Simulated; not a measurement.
# Bi2Pd6Br8, r2SCAN: a self-consistent calculation at fixed positions

Program: an electronic-structure code (development build), plane waves with its own PAW datasets. The cell is a known structure type with other elements put in, then strained and with its atoms displaced. It was generated, and needn't be a real material.

## Input

Lengths are in Å, energies in eV and positions fractional. Keys for the starting density, mixing and convergence are left out.

```yaml
crystal:
  lattice:
    - [7.101413, 0.039138, -0.030378]
    - [0.039138, 7.074703, 0.022488]
    - [-0.030378, 0.022488, 7.101265]
  atoms:
    - { symbol: Bi, position: [0.03046, 0.007055, 0.009253] }
    - { symbol: Bi, position: [0.522213, 0.475718, 0.532594] }
    - { symbol: Pd, position: [0.204247, 0.97255, 0.521724] }
    - { symbol: Pd, position: [0.504984, 0.740511, 0.995775] }
    - { symbol: Pd, position: [0.742924, 0.988703, 0.523932] }
    - { symbol: Pd, position: [0.48954, 0.217133, 0.990587] }
    - { symbol: Pd, position: [0.021745, 0.498299, 0.767665] }
    - { symbol: Pd, position: [0.004504, 0.509133, 0.263569] }
    - { symbol: Br, position: [0.223523, 0.218789, 0.219013] }
    - { symbol: Br, position: [0.236586, 0.745801, 0.790285] }
    - { symbol: Br, position: [0.754187, 0.752206, 0.227447] }
    - { symbol: Br, position: [0.76163, 0.224662, 0.740911] }
    - { symbol: Br, position: [0.759439, 0.743391, 0.715885] }
    - { symbol: Br, position: [0.694037, 0.268234, 0.278014] }
    - { symbol: Br, position: [0.23805, 0.242874, 0.768729] }
    - { symbol: Br, position: [0.273935, 0.71898, 0.22644] }
kpoints:
  mp_grid: { grid: [3, 3, 3], shift: [0.0, 0.0, 0.0] }
magnetization:
  spin_polarized: false
scf:
  occupations: { method: fermi_dirac }
  lower_state_search: "off"
hamiltonian:
  pseudopotentials: { kind: paw }
  xc: r2scan
basis:
  ecutwfc: 500
```

## Result

- Free energy: -89076.0177 eV per cell, -5567.2511 eV per atom (its zero depends on the PAW datasets)
- Energy extrapolated to zero smearing: -89075.8584 eV per cell
- Valence electrons: 194
- k-points at the start of the run: 14
- Spin: not polarised

Electrons near each atom are the smooth valence density's integral over a sphere (radii in Å: Bi 1.40, Pd 1.40, Br 1.40). The spheres may overlap, only waves up to 11 Å⁻¹ are summed, and the values aren't ionic charges.

| Atom | Electrons |
|---|---|
| Bi 1 | 12.76 |
| Bi 2 | 12.70 |
| Pd 3 | 17.19 |
| Pd 4 | 17.48 |
| Pd 5 | 17.60 |
| Pd 6 | 17.39 |
| Pd 7 | 17.45 |
| Pd 8 | 17.29 |
| Br 9 | 6.31 |
| Br 10 | 6.45 |
| Br 11 | 6.28 |
| Br 12 | 6.35 |
| Br 13 | 6.44 |
| Br 14 | 6.24 |
| Br 15 | 6.42 |
| Br 16 | 6.33 |

Long-wave Fourier components of the smooth valence density, as its integral over the cell times exp(-iG·r), in electrons:

| h k l | d, Å | Re | Im |
|---|---|---|---|
| 0 0 1 | 7.101 | 3.35 | 7.89 |
| 1 0 0 | 7.101 | 3.68 | -3.53 |
| 0 1 0 | 7.074 | 2.48 | 2.72 |
| 1 0 -1 | 5.043 | -11.7 | -9.01 |
| 1 1 0 | 5.040 | -6.35 | 1.92 |
| 0 1 1 | 5.028 | -3.91 | 1.74 |
| 1 0 1 | 5.000 | -10.3 | -11.0 |
| 0 1 -1 | 4.996 | -7.29 | -3.82 |
| 1 -1 0 | 4.984 | -5.86 | -3.30 |
| 1 1 -1 | 4.113 | -6.63 | -6.41 |
| 1 1 1 | 4.107 | -10.8 | -2.79 |
| 1 -1 -1 | 4.100 | 0.56 | 0.95 |
| 1 -1 1 | 4.059 | -5.03 | 3.41 |
| 0 0 2 | 3.550 | 15.7 | -6.43 |

This state isn't known to be the ground state.
